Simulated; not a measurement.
# Fe2Se4Rb2, a composed functional: a self-consistent calculation at fixed positions

Program: an electronic-structure code (development build), plane waves with its own PAW datasets. The cell is a known structure type with other elements put in, at an estimated volume. It was generated, and needn't be a real material.

## Input

Lengths are in Å, energies in eV and positions fractional. Keys for the starting density, mixing and convergence are left out.

```yaml
crystal:
  lattice:
    - [6.768852, 0.0, 0.0]
    - [-3.384426, 5.862002, 0.0]
    - [0.0, -3.907997, 5.94211]
  atoms:
    - { symbol: Fe, position: [0.372, 0.744, 0.116] }
    - { symbol: Fe, position: [0.628, 0.256, 0.884] }
    - { symbol: Se, position: [0.5, 0.0, 0.5] }
    - { symbol: Se, position: [0.5, 0.0, 0.0] }
    - { symbol: Se, position: [0.0, 0.5, 0.0] }
    - { symbol: Se, position: [0.5, 0.5, 0.0] }
    - { symbol: Rb, position: [0.124, 0.248, 0.372] }
    - { symbol: Rb, position: [0.876, 0.752, 0.628] }
kpoints:
  mp_grid: { grid: [3, 4, 3], shift: [0.0, 0.5, 0.0] }
magnetization:
  spin_polarized: false
scf:
  occupations: { method: fermi_dirac }
  lower_state_search: "off"
hamiltonian:
  pseudopotentials: { kind: paw }
  xc: { exchange: { slater: 0.64, b88: 0.36 }, correlation: vwn5 }
basis:
  ecutwfc: 420
```

## Result

- Free energy: -37092.0793 eV per cell, -4636.5099 eV per atom (its zero depends on the PAW datasets)
- Energy extrapolated to zero smearing: -37091.9238 eV per cell
- Valence electrons: 114
- k-points at the start of the run: 18
- Spin: not polarised

Electrons near each atom are the smooth valence density's integral over a sphere (radii in Å: Fe 1.40, Se 1.40, Rb 1.40). The spheres may overlap, only waves up to 11 Å⁻¹ are summed, and the values aren't ionic charges.

| Atom | Electrons |
|---|---|
| Fe 1 | 16.84 |
| Fe 2 | 16.84 |
| Se 3 | 15.18 |
| Se 4 | 15.53 |
| Se 5 | 15.53 |
| Se 6 | 15.53 |
| Rb 7 | 7.41 |
| Rb 8 | 7.41 |

Long-wave Fourier components of the smooth valence density, as the integral over the cell of the density times exp(-iG·r), in electrons:

| h k l | d, Å | Re | Im |
|---|---|---|---|
| 0 0 1 | 5.942 | 40.7 | 0.00 |
| 1 0 0 | 5.569 | -38.7 | 0.00 |
| 1 -1 0 | 5.569 | -38.7 | 0.00 |
| 0 1 -1 | 5.569 | -38.7 | 0.00 |
| 1 0 -1 | 4.898 | -0.80 | 0.00 |
| 1 -1 1 | 4.898 | -0.80 | 0.00 |
| 0 1 0 | 4.898 | -0.80 | 0.00 |
| 0 1 -2 | 3.548 | -34.7 | 0.00 |
| 1 0 1 | 3.548 | -34.7 | 0.00 |
| 1 -1 -1 | 3.548 | -34.7 | 0.00 |
| 2 -1 0 | 3.384 | 33.8 | 0.00 |
| 1 1 -1 | 3.384 | 33.8 | 0.00 |
| 1 -2 1 | 3.384 | 33.8 | 0.00 |
| 0 1 1 | 3.046 | -13.6 | 0.00 |

This state isn't known to be the ground state. Spin polarisation was switched off, and a magnetic state may lie much lower.
